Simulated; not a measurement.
# Sb4Si2, a composed functional: a self-consistent calculation at fixed positions

Program: an electronic-structure code (development build), plane waves with its own PAW datasets. The cell is a known structure type with other elements put in, at an estimated volume. It was generated, and needn't be a real material.

## Input

Lengths are in Å, energies in eV and positions fractional. Keys for the starting density, mixing and convergence are left out.

```yaml
crystal:
  lattice:
    - [5.900911, 0.0, 0.0]
    - [0.0, 6.448391, 0.0]
    - [0.0, 0.0, 3.910967]
  atoms:
    - { symbol: Sb, position: [0.25, 0.34489, 0.0] }
    - { symbol: Sb, position: [0.75, 0.65511, 0.0] }
    - { symbol: Sb, position: [0.75, 0.15511, 0.5] }
    - { symbol: Sb, position: [0.25, 0.84489, 0.5] }
    - { symbol: Si, position: [0.0, 0.0, 0.0] }
    - { symbol: Si, position: [0.5, 0.5, 0.5] }
kpoints:
  mp_grid: { grid: [3, 3, 5], shift: [0.5, 0.5, 0.5] }
magnetization:
  spin_polarized: false
scf:
  occupations: { method: cold, width: 0.0216 }
  lower_state_search: "off"
hamiltonian:
  pseudopotentials: { kind: paw }
  xc: { exchange: r2scan, correlation: pbe }
basis:
  ecutwfc: 500
```

## Result

- Free energy: -27269.7486 eV per cell, -4544.9581 eV per atom (its zero depends on the PAW datasets)
- Energy extrapolated to zero smearing: -27269.7483 eV per cell
- Valence electrons: 68
- k-points at the start of the run: 12
- Spin: not polarised

Electrons near each atom are the smooth valence density's integral over a sphere (radii in Å: Sb 1.40, Si 1.40). The spheres may overlap, only waves up to 11 Å⁻¹ are summed, and the values aren't ionic charges.

| Atom | Electrons |
|---|---|
| Sb 1 | 13.10 |
| Sb 2 | 13.10 |
| Sb 3 | 13.10 |
| Sb 4 | 13.10 |
| Si 5 | 3.49 |
| Si 6 | 3.49 |

Long-wave Fourier components of the smooth valence density, as its integral over the cell times exp(-iG·r), in electrons:

| h k l | d, Å | Re | Im |
|---|---|---|---|
| 1 1 0 | 4.353 | 4.29 | 0.00 |
| 1 -1 0 | 4.353 | 4.29 | 0.00 |
| 0 1 1 | 3.344 | -18.8 | 0.00 |
| 0 1 -1 | 3.344 | -18.8 | 0.00 |
| 1 0 1 | 3.260 | 2.74 | 0.00 |
| 1 0 -1 | 3.260 | 2.74 | 0.00 |
| 0 2 0 | 3.224 | -11.2 | 0.00 |
| 2 0 0 | 2.950 | -32.9 | 0.00 |
| 1 1 1 | 2.909 | -28.6 | 0.00 |
| 1 1 -1 | 2.909 | -28.6 | 0.00 |
| 1 -1 1 | 2.909 | 28.6 | 0.00 |
| 1 -1 -1 | 2.909 | 28.6 | 0.00 |
| 1 2 0 | 2.829 | 31.4 | 0.00 |
| 1 -2 0 | 2.829 | -31.4 | 0.00 |

This state isn't known to be the ground state.
